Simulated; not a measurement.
# Ni3Mo3Sb3, r2SCAN: a self-consistent calculation at fixed positions

Program: an electronic-structure code (development build), plane waves with its own PAW datasets. The cell is a known structure type with other elements put in, then strained and with its atoms displaced. It was generated, and needn't be a real material.

## Input

Lengths are in Å, energies in eV and positions fractional. Keys for the starting density, mixing and convergence are left out.

```yaml
crystal:
  lattice:
    - [3.120155, 5.439122, -0.010572]
    - [-3.113781, 5.435442, -0.007959]
    - [-0.001651, -0.006762, 3.944168]
  atoms:
    - { symbol: Ni, position: [0.238058, 0.752826, 0.028222] }
    - { symbol: Ni, position: [0.706018, 0.986594, 0.029718] }
    - { symbol: Ni, position: [0.964419, 0.295596, 0.064154] }
    - { symbol: Mo, position: [0.611788, 0.389321, 0.536886] }
    - { symbol: Mo, position: [0.440973, 0.980237, 0.526993] }
    - { symbol: Mo, position: [0.007962, 0.578365, 0.541987] }
    - { symbol: Sb, position: [0.354281, 0.301101, 0.054439] }
    - { symbol: Sb, position: [0.66729, 0.645927, 0.015317] }
    - { symbol: Sb, position: [0.025027, 0.026964, 0.466237] }
kpoints:
  mp_grid: { grid: [4, 4, 5], shift: [0.5, 0.5, 0.0] }
magnetization:
  spin_polarized: false
scf:
  occupations: { method: cold, width: 0.0168 }
  lower_state_search: "off"
hamiltonian:
  pseudopotentials: { kind: paw }
  xc: r2scan
basis:
  ecutwfc: 500
```

## Result

- Free energy: -51930.2906 eV per cell, -5770.0323 eV per atom (its zero depends on the PAW datasets)
- Energy extrapolated to zero smearing: -51930.2907 eV per cell
- Valence electrons: 141
- k-points at the start of the run: 40
- Spin: not polarised

Electrons near each atom are the smooth valence density's integral over a sphere (radii in Å: Ni 1.38, Mo 1.40, Sb 1.40). The spheres may overlap, only waves up to 11 Å⁻¹ are summed, and the values aren't ionic charges.

| Atom | Electrons |
|---|---|
| Ni 1 | 17.97 |
| Ni 2 | 18.43 |
| Ni 3 | 18.68 |
| Mo 4 | 12.88 |
| Mo 5 | 12.99 |
| Mo 6 | 12.60 |
| Sb 7 | 13.91 |
| Sb 8 | 14.11 |
| Sb 9 | 13.81 |

Long-wave Fourier components of the smooth valence density, as its integral over the cell times exp(-iG·r), in electrons:

| h k l | d, Å | Re | Im |
|---|---|---|---|
| 1 1 0 | 5.437 | 1.10 | -4.86 |
| 1 0 0 | 5.411 | 3.27 | 4.77 |
| 0 1 0 | 5.406 | 5.24 | -2.49 |
| 0 0 1 | 3.944 | 25.6 | -12.0 |
| 1 1 -1 | 3.198 | -0.93 | 4.44 |
| 1 0 -1 | 3.191 | -1.98 | 8.10 |
| 0 1 -1 | 3.188 | 3.14 | 7.02 |
| 1 1 1 | 3.188 | -5.39 | 0.15 |
| 0 1 1 | 3.185 | -7.20 | 0.12 |
| 1 0 1 | 3.184 | -4.72 | -2.00 |
| 2 1 0 | 3.135 | 11.8 | -23.8 |
| 1 2 0 | 3.132 | -2.61 | 15.0 |
| 1 -1 0 | 3.117 | -10.3 | 7.08 |
| 2 2 0 | 2.719 | 1.92 | -12.7 |

This state isn't known to be the ground state.
